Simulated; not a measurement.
# ZrK2B2O6, PBE: a self-consistent calculation at fixed positions

Program: an electronic-structure code (development build), plane waves with its own PAW datasets. The cell is a slab in vacuum. It was generated, and needn't be a real material.

## Input

Lengths are in Å, energies in eV and positions fractional. Keys for the starting density, mixing and convergence are left out.

```yaml
crystal:
  lattice:
    - [6.528935, 0.0, 0.0]
    - [-2.096866, -4.797174, 0.0]
    - [0.0, 0.0, 20.39924543]
  atoms:
    - { symbol: Zr, position: [0.881615, 0.399809, 0.58331792] }
    - { symbol: K, position: [0.601176, 0.213246, 0.41668208] }
    - { symbol: K, position: [0.239263, 0.067816, 0.53795572] }
    - { symbol: B, position: [0.138359, 0.514104, 0.45882976] }
    - { symbol: B, position: [0.695383, 0.783985, 0.49959554] }
    - { symbol: O, position: [0.183665, 0.290826, 0.42335331] }
    - { symbol: O, position: [0.132655, 0.523601, 0.51909348] }
    - { symbol: O, position: [0.19063, 0.771867, 0.42355006] }
    - { symbol: O, position: [0.769023, 0.854007, 0.42644869] }
    - { symbol: O, position: [0.699845, 0.054131, 0.53272361] }
    - { symbol: O, position: [0.644776, 0.555929, 0.5269146] }
kpoints:
  mp_grid: { grid: [3, 4, 1], shift: [0.5, 0.0, 0.0] }
magnetization:
  spin_polarized: false
scf:
  occupations: { method: fermi_dirac }
  lower_state_search: "off"
hamiltonian:
  pseudopotentials: { kind: paw }
  xc: pbe
efield:
  axis: 3
  dipole_correction: true
  amplitude: -0.135
basis:
  ecutwfc: 420
```

## Result

- Free energy: -10975.9011 eV per cell, -997.8092 eV per atom (its zero depends on the PAW datasets)
- Energy extrapolated to zero smearing: -10975.7775 eV per cell
- Valence electrons: 72
- k-points at the start of the run: 7
- Spin: not polarised

Electrons near each atom are the smooth valence density's integral over a sphere (radii in Å: Zr 1.40, K 1.40, B 1.15, O 0.95). The spheres may overlap, only waves up to 11 Å⁻¹ are summed, and the values aren't ionic charges.

| Atom | Electrons |
|---|---|
| Zr 1 | 10.09 |
| K 2 | 7.86 |
| K 3 | 7.88 |
| B 4 | 5.36 |
| B 5 | 4.80 |
| O 6 | 5.53 |
| O 7 | 6.02 |
| O 8 | 5.60 |
| O 9 | 5.51 |
| O 10 | 5.72 |
| O 11 | 5.94 |

Long-wave Fourier components of the smooth valence density, as its integral over the cell times exp(-iG·r), in electrons:

| h k l | d, Å | Re | Im |
|---|---|---|---|
| 0 0 1 | 20.399 | -65.7 | -2.60 |
| 0 0 2 | 10.200 | 49.1 | 4.21 |
| 0 0 3 | 6.800 | -27.6 | -3.67 |
| 1 0 0 | 5.982 | 5.94 | 4.61 |
| 1 0 1 | 5.741 | -8.49 | -0.54 |
| 1 0 -1 | 5.741 | -1.63 | -7.14 |
| 1 0 2 | 5.160 | 8.61 | -3.18 |
| 1 0 -2 | 5.160 | -2.95 | 7.01 |
| 0 0 4 | 5.100 | 6.90 | 0.29 |
| 0 1 0 | 4.797 | -3.21 | -6.98 |
| 1 -1 0 | 4.795 | -8.66 | -0.45 |
| 0 1 1 | 4.670 | 4.75 | 1.93 |
| 0 1 -1 | 4.670 | 0.97 | 9.58 |
| 1 -1 1 | 4.668 | 7.96 | -2.65 |

This state isn't known to be the ground state.
